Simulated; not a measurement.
# KHg4P3, RPBE: a self-consistent calculation at fixed positions

Program: an electronic-structure code (development build), plane waves with its own PAW datasets. The cell is a known structure type with other elements put in, at an estimated volume. It was generated, and needn't be a real material.

## Input

Lengths are in Å, energies in eV and positions fractional. Keys for the starting density, mixing and convergence are left out.

```yaml
crystal:
  lattice:
    - [4.38256, 0.0, 0.0]
    - [-2.19128, 3.795413, 0.0]
    - [-2.19128, 1.265138, 11.872666]
  atoms:
    - { symbol: K, position: [0.5, 0.5, 0.5] }
    - { symbol: Hg, position: [0.09027, 0.90973, 0.27081] }
    - { symbol: Hg, position: [0.90973, 0.09027, 0.72919] }
    - { symbol: Hg, position: [0.30177, 0.69823, 0.90531] }
    - { symbol: Hg, position: [0.69823, 0.30177, 0.09469] }
    - { symbol: P, position: [0.22904, 0.77096, 0.68712] }
    - { symbol: P, position: [0.77096, 0.22904, 0.31288] }
    - { symbol: P, position: [0.0, 0.0, 0.0] }
kpoints:
  mp_grid: { grid: [5, 5, 2], shift: [0.5, 0.5, 0.5] }
magnetization:
  spin_polarized: false
scf:
  occupations: { method: fermi_dirac }
  lower_state_search: "off"
hamiltonian:
  pseudopotentials: { kind: paw }
  xc: rpbe
basis:
  ecutwfc: 420
```

## Result

- Free energy: -59130.3417 eV per cell, -7391.2927 eV per atom (its zero depends on the PAW datasets)
- Energy extrapolated to zero smearing: -59130.3239 eV per cell
- Valence electrons: 104
- k-points at the start of the run: 15
- Spin: not polarised

Electrons near each atom are the smooth valence density's integral over a sphere (radii in Å: K 1.40, Hg 1.40, P 1.39). The spheres may overlap, only waves up to 11 Å⁻¹ are summed, and the values aren't ionic charges.

| Atom | Electrons |
|---|---|
| K 1 | 7.85 |
| Hg 2 | 18.64 |
| Hg 3 | 18.64 |
| Hg 4 | 18.58 |
| Hg 5 | 18.58 |
| P 6 | 4.50 |
| P 7 | 4.50 |
| P 8 | 4.34 |

Long-wave Fourier components of the smooth valence density, as its integral over the cell times exp(-iG·r), in electrons:

| h k l | d, Å | Re | Im |
|---|---|---|---|
| 0 0 1 | 11.873 | 19.5 | 0.00 |
| 0 0 2 | 5.936 | -15.0 | 0.00 |
| 0 0 3 | 3.958 | 7.07 | 0.00 |
| 0 1 0 | 3.774 | 12.7 | 0.00 |
| 1 0 0 | 3.774 | 12.7 | 0.00 |
| 1 -1 -1 | 3.774 | 12.7 | 0.00 |
| 0 1 1 | 3.712 | -7.33 | 0.00 |
| 1 0 -1 | 3.712 | -7.33 | 0.00 |
| 1 -1 0 | 3.712 | -7.32 | 0.00 |
| 0 1 -1 | 3.491 | 1.64 | 0.00 |
| 1 0 1 | 3.491 | 1.64 | 0.00 |
| 1 -1 -2 | 3.491 | 1.64 | 0.00 |
| 0 1 2 | 3.350 | -53.6 | 0.00 |
| 1 0 -2 | 3.350 | -53.6 | 0.00 |

This state isn't known to be the ground state.
